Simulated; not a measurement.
# Mn2Cs2C6N6, PBE +U: a self-consistent calculation at fixed positions

Program: an electronic-structure code (development build), plane waves with its own PAW datasets. The cell matches entry 4314775 of the Crystallography Open Database, at 1.032 times its volume per atom.

## Input

Lengths are in Å, energies in eV and positions fractional. Keys for the starting density, mixing and convergence are left out.

```yaml
crystal:
  lattice:
    - [0.0, 5.358318, 5.358318]
    - [5.358318, 0.0, 5.358318]
    - [5.358318, 5.358318, 0.0]
  atoms:
    - { symbol: Mn, position: [0.0, 0.0, 0.0] }
    - { symbol: Mn, position: [0.5, 0.5, 0.5] }
    - { symbol: Cs, position: [0.25, 0.25, 0.25] }
    - { symbol: Cs, position: [0.75, 0.75, 0.75] }
    - { symbol: C, position: [0.68214, 0.31786, 0.31786] }
    - { symbol: C, position: [0.31786, 0.68214, 0.31786] }
    - { symbol: C, position: [0.31786, 0.68214, 0.68214] }
    - { symbol: C, position: [0.68214, 0.31786, 0.68214] }
    - { symbol: C, position: [0.31786, 0.31786, 0.68214] }
    - { symbol: C, position: [0.68214, 0.68214, 0.31786] }
    - { symbol: "N", position: [0.79359, 0.20641, 0.20641] }
    - { symbol: "N", position: [0.20641, 0.79359, 0.20641] }
    - { symbol: "N", position: [0.20641, 0.79359, 0.79359] }
    - { symbol: "N", position: [0.79359, 0.20641, 0.79359] }
    - { symbol: "N", position: [0.20641, 0.20641, 0.79359] }
    - { symbol: "N", position: [0.79359, 0.79359, 0.20641] }
kpoints:
  mp_grid: { grid: [3, 3, 3], shift: [0.0, 0.0, 0.0] }
magnetization:
  spin_polarized: false
scf:
  occupations: { method: cold, width: 0.0623 }
  lower_state_search: "off"
hamiltonian:
  pseudopotentials: { kind: paw }
  xc: pbe
  hubbard:
    projectors: all-electron-ortho-atomic
    sites: [{ species: Mn, l: d, u_eff: 4.97 }]
basis:
  ecutwfc: 420
```

## Result

- Free energy: -22939.7888 eV per cell, -1433.7368 eV per atom (its zero depends on the PAW datasets)
- Energy extrapolated to zero smearing: -22939.7844 eV per cell
- Valence electrons: 102
- k-points at the start of the run: 4
- Spin: not polarised

Electrons near each atom are the smooth valence density's integral over a sphere (radii in Å: Mn 1.40, Cs 1.40, C 1.06, N 1.02). The spheres may overlap, only waves up to 11 Å⁻¹ are summed, and the values aren't ionic charges.

| Atom | Electrons |
|---|---|
| Mn 1 | 14.18 |
| Mn 2 | 15.91 |
| Cs 3 | 6.66 |
| Cs 4 | 6.66 |
| C 5 | 4.52 |
| C 6 | 4.52 |
| C 7 | 4.52 |
| C 8 | 4.52 |
| C 9 | 4.52 |
| C 10 | 4.52 |
| N 11 | 5.25 |
| N 12 | 5.25 |
| N 13 | 5.25 |
| N 14 | 5.25 |
| N 15 | 5.25 |
| N 16 | 5.25 |

Eigenvalues of the Hubbard occupation matrices (for one spin):

- Mn 1 3d: 0.12 0.12 0.84 0.84 0.84
- Mn 2 3d: 0.39 0.39 0.71 0.71 0.71

Long-wave Fourier components of the smooth valence density, as its integral over the cell times exp(-iG·r), in electrons:

| h k l | d, Å | Re | Im |
|---|---|---|---|
| 1 1 1 | 6.187 | -1.31 | 0.00 |
| 0 0 1 | 6.187 | -1.31 | 0.00 |
| 0 1 0 | 6.187 | -1.31 | 0.00 |
| 1 0 0 | 6.187 | -1.31 | 0.00 |
| 0 1 1 | 5.358 | 33.4 | 0.00 |
| 1 0 1 | 5.358 | 33.4 | 0.00 |
| 1 1 0 | 5.358 | 33.4 | 0.00 |
| 1 1 2 | 3.789 | 24.9 | 0.00 |
| 1 -1 0 | 3.789 | 24.9 | 0.00 |
| 1 2 1 | 3.789 | 24.9 | 0.00 |
| 2 1 1 | 3.789 | 24.9 | 0.00 |
| 0 1 -1 | 3.789 | 24.9 | 0.00 |
| 1 0 -1 | 3.789 | 24.9 | 0.00 |
| 1 2 2 | 3.231 | -0.93 | 0.00 |

A later search on this cell and these settings reached a state 49 meV per atom lower, so the state above isn't the ground state.
